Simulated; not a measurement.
# Si4C4, BLYP: a self-consistent calculation at fixed positions

Program: an electronic-structure code (development build), plane waves with its own PAW datasets. The cell is strained, with displaced atoms. It was generated, and needn't be a real material.

## Input

Lengths are in Å, energies in eV and positions fractional. Keys for the starting density, mixing and convergence are left out.

```yaml
crystal:
  lattice:
    - [4.686389, 2.695944, 0.119063]
    - [-1.580906, 2.728466, -0.00874]
    - [0.104868, 0.043984, 5.121217]
  atoms:
    - { symbol: Si, position: [0.317551, 0.041997, 0.011903] }
    - { symbol: Si, position: [0.809174, 0.53765, 0.001146] }
    - { symbol: Si, position: [0.146319, 0.471319, 0.472817] }
    - { symbol: Si, position: [0.665578, 0.011879, 0.507736] }
    - { symbol: C, position: [0.341601, 0.967724, 0.38593] }
    - { symbol: C, position: [0.826003, 0.471409, 0.385937] }
    - { symbol: C, position: [0.167082, 0.509989, 0.896155] }
    - { symbol: C, position: [0.657188, 0.969122, 0.90344] }
kpoints:
  mp_grid: { grid: [4, 6, 4], shift: [0.0, 0.5, 0.0] }
magnetization:
  spin_polarized: false
scf:
  occupations: { method: gaussian, width: 0.2598 }
  lower_state_search: "off"
hamiltonian:
  pseudopotentials: { kind: paw }
  xc: blyp
basis:
  ecutwfc: 420
```

## Result

- Free energy: -3564.2932 eV per cell, -445.5366 eV per atom (its zero depends on the PAW datasets)
- Energy extrapolated to zero smearing: -3564.2932 eV per cell
- Valence electrons: 32
- k-points at the start of the run: 48
- Spin: not polarised

Electrons near each atom are the smooth valence density's integral over a sphere (radii in Å: Si 1.40, C 1.06). The spheres may overlap, only waves up to 11 Å⁻¹ are summed, and the values aren't ionic charges.

| Atom | Electrons |
|---|---|
| Si 1 | 4.45 |
| Si 2 | 4.43 |
| Si 3 | 4.20 |
| Si 4 | 4.32 |
| C 5 | 4.17 |
| C 6 | 4.29 |
| C 7 | 4.09 |
| C 8 | 4.27 |

Long-wave Fourier components of the smooth valence density, as its integral over the cell times exp(-iG·r), in electrons:

| h k l | d, Å | Re | Im |
|---|---|---|---|
| 1 0 0 | 5.403 | -0.35 | 0.25 |
| 0 0 1 | 5.117 | 0.45 | -0.94 |
| 1 0 1 | 3.800 | -0.35 | -0.23 |
| 1 0 -1 | 3.636 | -0.08 | -0.18 |
| 0 1 0 | 3.153 | -0.03 | 0.43 |
| 1 -1 0 | 2.727 | -6.27 | 0.42 |
| 1 1 0 | 2.720 | -6.04 | -0.73 |
| 2 0 0 | 2.701 | -5.98 | -0.38 |
| 0 1 -1 | 2.691 | 0.44 | 0.58 |
| 0 1 1 | 2.678 | -0.29 | 0.66 |
| 0 0 2 | 2.559 | 4.34 | 8.30 |
| 1 -1 1 | 2.434 | -3.17 | 3.97 |
| 2 0 1 | 2.433 | 4.03 | -3.51 |
| 1 1 1 | 2.419 | -5.14 | 3.38 |

This state isn't known to be the ground state.
